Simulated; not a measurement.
# RbHgF3, a composed functional: a self-consistent calculation at fixed positions

Program: an electronic-structure code (development build), plane waves with its own PAW datasets. The cell is strained, with displaced atoms. It was generated, and needn't be a real material.

## Input

Lengths are in Å, energies in eV and positions fractional. Keys for the starting density, mixing and convergence are left out.

```yaml
crystal:
  lattice:
    - [4.537902, -0.005491, -0.007464]
    - [-0.005491, 4.527729, -0.002777]
    - [-0.007464, -0.002777, 4.541235]
  atoms:
    - { symbol: Rb, position: [0.019325, 0.994805, 0.023713] }
    - { symbol: Hg, position: [0.5019, 0.494738, 0.50548] }
    - { symbol: F, position: [0.987787, 0.493097, 0.516086] }
    - { symbol: F, position: [0.494831, 0.993716, 0.497978] }
    - { symbol: F, position: [0.521395, 0.502002, 0.991737] }
kpoints:
  mp_grid: { grid: [4, 4, 4], shift: [0.5, 0.5, 0.5] }
magnetization:
  spin_polarized: false
scf:
  occupations: { method: fermi_dirac }
  lower_state_search: "off"
hamiltonian:
  pseudopotentials: { kind: paw }
  xc: { exchange: { slater: 0.45, rpbe: 0.55 }, correlation: lda }
basis:
  ecutwfc: 420
```

## Result

- Free energy: -19418.9140 eV per cell, -3883.7828 eV per atom (its zero depends on the PAW datasets)
- Energy extrapolated to zero smearing: -19418.9140 eV per cell
- Valence electrons: 50
- k-points at the start of the run: 32
- Spin: not polarised

Electrons near each atom are the smooth valence density's integral over a sphere (radii in Å: Rb 1.40, Hg 1.40, F 0.96). The spheres may overlap, only waves up to 11 Å⁻¹ are summed, and the values aren't ionic charges.

| Atom | Electrons |
|---|---|
| Rb 1 | 7.44 |
| Hg 2 | 18.46 |
| F 3 | 6.67 |
| F 4 | 6.67 |
| F 5 | 6.67 |

Long-wave Fourier components of the smooth valence density, as the integral over the cell of the density times exp(-iG·r), in electrons:

| h k l | d, Å | Re | Im |
|---|---|---|---|
| 0 0 1 | 4.541 | -16.2 | 0.53 |
| 1 0 0 | 4.538 | -16.2 | 0.58 |
| 0 1 0 | 4.528 | -16.1 | -0.27 |
| 1 0 -1 | 3.215 | 12.2 | 0.58 |
| 1 -1 0 | 3.209 | 11.8 | -2.12 |
| 0 1 -1 | 3.208 | 11.8 | 2.74 |
| 1 0 1 | 3.205 | 11.8 | -0.93 |
| 0 1 1 | 3.204 | 11.9 | -1.39 |
| 1 1 0 | 3.201 | 11.9 | -2.05 |
| 1 -1 -1 | 2.623 | 7.45 | -0.20 |
| 1 1 -1 | 2.620 | 7.34 | 0.00 |
| 1 -1 1 | 2.619 | 7.41 | -0.83 |
| 1 1 1 | 2.613 | 7.41 | -0.63 |
| 0 0 2 | 2.271 | 25.4 | -1.72 |

This state isn't known to be the ground state.
